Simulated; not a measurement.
# F2Ni2Zr2, PBE: a self-consistent calculation at fixed positions

Program: an electronic-structure code (development build), plane waves with its own PAW datasets. The cell is a known structure type with other elements put in, then strained and with its atoms displaced. It was generated, and needn't be a real material.

## Input

Lengths are in Å, energies in eV and positions fractional. Keys for the starting density, mixing and convergence are left out.

```yaml
crystal:
  lattice:
    - [3.551088, -0.030957, 0.036178]
    - [1.822954, -5.272031, 0.065131]
    - [-0.043657, 0.037066, -4.27132]
  atoms:
    - { symbol: F, position: [0.251247, 0.561375, 0.731597] }
    - { symbol: F, position: [0.836247, 0.426246, 0.247015] }
    - { symbol: Ni, position: [0.598729, 0.852914, 0.776783] }
    - { symbol: Ni, position: [0.466976, 0.15125, 0.256048] }
    - { symbol: Zr, position: [0.835138, 0.255899, 0.767784] }
    - { symbol: Zr, position: [0.142057, 0.75287, 0.256037] }
kpoints:
  mp_grid: { grid: [5, 4, 4], shift: [0.5, 0.5, 0.5] }
magnetization:
  spin_polarized: false
scf:
  occupations: { method: methfessel_paxton, width: 0.1581 }
  lower_state_search: "off"
hamiltonian:
  pseudopotentials: { kind: paw }
  xc: pbe
basis:
  ecutwfc: 420
```

## Result

- Free energy: -21665.3368 eV per cell, -3610.8895 eV per atom (its zero depends on the PAW datasets)
- Energy extrapolated to zero smearing: -21665.3366 eV per cell
- Valence electrons: 74
- k-points at the start of the run: 40
- Spin: not polarised

Electrons near each atom are the smooth valence density's integral over a sphere (radii in Å: F 0.96, Ni 1.38, Zr 1.40). The spheres may overlap, only waves up to 11 Å⁻¹ are summed, and the values aren't ionic charges.

| Atom | Electrons |
|---|---|
| F 1 | 6.74 |
| F 2 | 6.73 |
| Ni 3 | 17.72 |
| Ni 4 | 17.76 |
| Zr 5 | 10.05 |
| Zr 6 | 9.97 |

Long-wave Fourier components of the smooth valence density, as its integral over the cell times exp(-iG·r), in electrons:

| h k l | d, Å | Re | Im |
|---|---|---|---|
| 0 1 0 | 5.255 | 7.80 | -0.69 |
| 0 0 1 | 4.270 | 2.04 | -0.29 |
| 1 1 0 | 3.381 | -11.7 | 5.56 |
| 1 0 0 | 3.346 | -15.3 | 5.18 |
| 0 1 -1 | 3.343 | 15.9 | 1.39 |
| 0 1 1 | 3.286 | -12.7 | 0.76 |
| 1 1 -1 | 2.683 | -10.3 | -1.98 |
| 1 0 -1 | 2.651 | 7.77 | 3.66 |
| 0 2 0 | 2.628 | -10.8 | 1.28 |
| 1 1 1 | 2.619 | 6.84 | -2.07 |
| 1 0 1 | 2.617 | -9.73 | 1.66 |
| 1 2 0 | 2.516 | -13.3 | 1.57 |
| 1 -1 0 | 2.472 | -18.5 | 2.15 |
| 0 2 -1 | 2.256 | 14.3 | 1.59 |

This state isn't known to be the ground state.
